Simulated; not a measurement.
# Rh2NiSnAgSbLi2, r2SCAN: a self-consistent calculation at fixed positions

Program: an electronic-structure code (development build), plane waves with its own PAW datasets. The cell is a stack of two films. It was generated, and needn't be a real material.

## Input

Lengths are in Å, energies in eV and positions fractional. Keys for the starting density, mixing and convergence are left out.

```yaml
crystal:
  lattice:
    - [4.661038, 0.031202, 0.004274]
    - [2.303498, -3.982257, -0.025136]
    - [0.007684, 0.056614, 8.153059]
  atoms:
    - { symbol: Rh, position: [0.191401, 0.774977, 0.254941], spin: 1.0 }
    - { symbol: Rh, position: [0.645325, 0.063708, 0.063217], spin: 1.0 }
    - { symbol: Ni, position: [0.921368, 0.463414, 0.168777], spin: 2.0 }
    - { symbol: Sn, position: [0.539159, 0.127792, 0.342807] }
    - { symbol: Ag, position: [0.518016, 0.002945, 0.656134] }
    - { symbol: Sb, position: [0.964724, 0.246285, 0.773164] }
    - { symbol: Li, position: [0.248379, 0.622876, 0.901955] }
    - { symbol: Li, position: [0.237619, 0.626735, 0.551568] }
kpoints:
  mp_grid: { grid: [5, 5, 3], shift: [0.5, 0.0, 0.0] }
magnetization:
  spin_polarized: true
scf:
  occupations: { method: cold, width: 0.0406 }
hamiltonian:
  pseudopotentials: { kind: paw }
  xc: r2scan
basis:
  ecutwfc: 500
```

## Result

- Free energy: -39226.6460 eV per cell, -4903.3307 eV per atom (its zero depends on the PAW datasets)
- Energy extrapolated to zero smearing: -39226.6459 eV per cell
- Valence electrons: 106
- k-points at the start of the run: 38
- Spin: collinear
- Total spin moment of the cell: about 1.7 μB

Electrons near each atom are the smooth valence density's integral over a sphere (radii in Å: Rh 1.40, Ni 1.38, Sn 1.40, Ag 1.40, Sb 1.40, Li 1.40). The spheres may overlap, only waves up to 11 Å⁻¹ are summed, and the values aren't ionic charges. The spin moments are the program's own, from other spheres that don't overlap.

| Atom | Electrons | Spin moment, μB |
|---|---|---|
| Rh 1 | 16.22 | 0.30 |
| Rh 2 | 16.27 | 0.36 |
| Ni 3 | 17.29 | 1.06 |
| Sn 4 | 12.53 | -0.01 |
| Ag 5 | 18.25 | 0.00 |
| Sb 6 | 13.17 | 0.01 |
| Li 7 | 2.71 | 0.00 |
| Li 8 | 2.83 | 0.00 |

Long-wave Fourier components of the smooth valence density, as its integral over the cell times exp(-iG·r), in electrons:

| h k l | d, Å | Re | Im |
|---|---|---|---|
| 0 0 1 | 8.152 | 7.24 | -16.9 |
| 0 0 2 | 4.076 | -29.6 | -22.3 |
| 1 0 0 | 4.050 | -3.64 | 7.58 |
| 1 1 0 | 4.003 | -16.2 | 8.55 |
| 0 1 0 | 3.997 | 18.3 | -11.0 |
| 1 0 1 | 3.639 | 12.0 | 4.25 |
| 1 0 -1 | 3.615 | 14.9 | 18.2 |
| 0 1 -1 | 3.609 | -18.7 | -15.7 |
| 1 1 -1 | 3.601 | -10.5 | 4.20 |
| 1 1 1 | 3.586 | 14.4 | -6.34 |
| 0 1 1 | 3.570 | 2.81 | 7.23 |
| 1 0 2 | 2.885 | -3.05 | 8.39 |
| 0 1 -2 | 2.874 | 2.55 | 2.98 |
| 1 1 -2 | 2.864 | 2.10 | -4.17 |

This state isn't known to be the ground state.
